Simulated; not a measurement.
# LaRhO3, PBE with spin-orbit coupling: a self-consistent calculation at fixed positions

Program: an electronic-structure code (development build), plane waves with its own PAW datasets. The cell is a known structure type with other elements put in, at an estimated volume. It was generated, and needn't be a real material.

## Input

Lengths are in Å, energies in eV and positions fractional. Keys for the starting density, mixing and convergence are left out.

```yaml
crystal:
  lattice:
    - [3.818638, 0.0, 0.0]
    - [0.0, 3.818638, 0.0]
    - [0.0, 0.0, 3.818638]
  atoms:
    - { symbol: La, position: [0.0, 0.0, 0.0] }
    - { symbol: Rh, position: [0.5, 0.5, 0.5], spin: 1, spin_axis: [0.0, 0.0, 1.0] }
    - { symbol: O, position: [0.5, 0.5, 0.0] }
    - { symbol: O, position: [0.0, 0.5, 0.5] }
    - { symbol: O, position: [0.5, 0.0, 0.5] }
kpoints:
  mp_grid: { grid: [5, 5, 5], shift: [0.5, 0.5, 0.5] }
magnetization:
  noncollinear: true
  spin_orbit: true
scf:
  occupations: { method: fermi_dirac }
hamiltonian:
  pseudopotentials: { kind: paw_fr }
  xc: pbe
basis:
  ecutwfc: 420
```

## Result

- Free energy: -14363.7117 eV per cell, -2872.7423 eV per atom (its zero depends on the PAW datasets)
- Energy extrapolated to zero smearing: -14363.6893 eV per cell
- Valence electrons: 46
- k-points at the start of the run: 18
- Spin: spinor wavefunctions, with every site's spin moment under 0.01 μB

Electrons near each atom are the smooth valence density's integral over a sphere (radii in Å: La 1.40, Rh 1.40, O 0.95). The spheres may overlap, only waves up to 11 Å⁻¹ are summed, and the values aren't ionic charges.

| Atom | Electrons |
|---|---|
| La 1 | 8.18 |
| Rh 2 | 17.70 |
| O 3 | 5.82 |
| O 4 | 5.82 |
| O 5 | 5.82 |

Long-wave Fourier components of the smooth valence density, as the integral over the cell of the density times exp(-iG·r), in electrons:

| h k l | d, Å | Re | Im |
|---|---|---|---|
| 0 0 1 | 3.819 | -11.9 | 0.00 |
| 0 1 0 | 3.819 | -11.9 | 0.00 |
| 1 0 0 | 3.819 | -11.9 | 0.00 |
| 0 1 1 | 2.700 | 8.77 | 0.00 |
| 0 1 -1 | 2.700 | 8.77 | 0.00 |
| 1 0 1 | 2.700 | 8.77 | 0.00 |
| 1 0 -1 | 2.700 | 8.77 | 0.00 |
| 1 1 0 | 2.700 | 8.77 | 0.00 |
| 1 -1 0 | 2.700 | 8.77 | 0.00 |
| 1 1 1 | 2.205 | 4.59 | 0.00 |
| 1 1 -1 | 2.205 | 4.59 | 0.00 |
| 1 -1 1 | 2.205 | 4.59 | 0.00 |
| 1 -1 -1 | 2.205 | 4.59 | 0.00 |
| 0 0 2 | 1.909 | 15.8 | 0.00 |

This state isn't known to be the ground state.
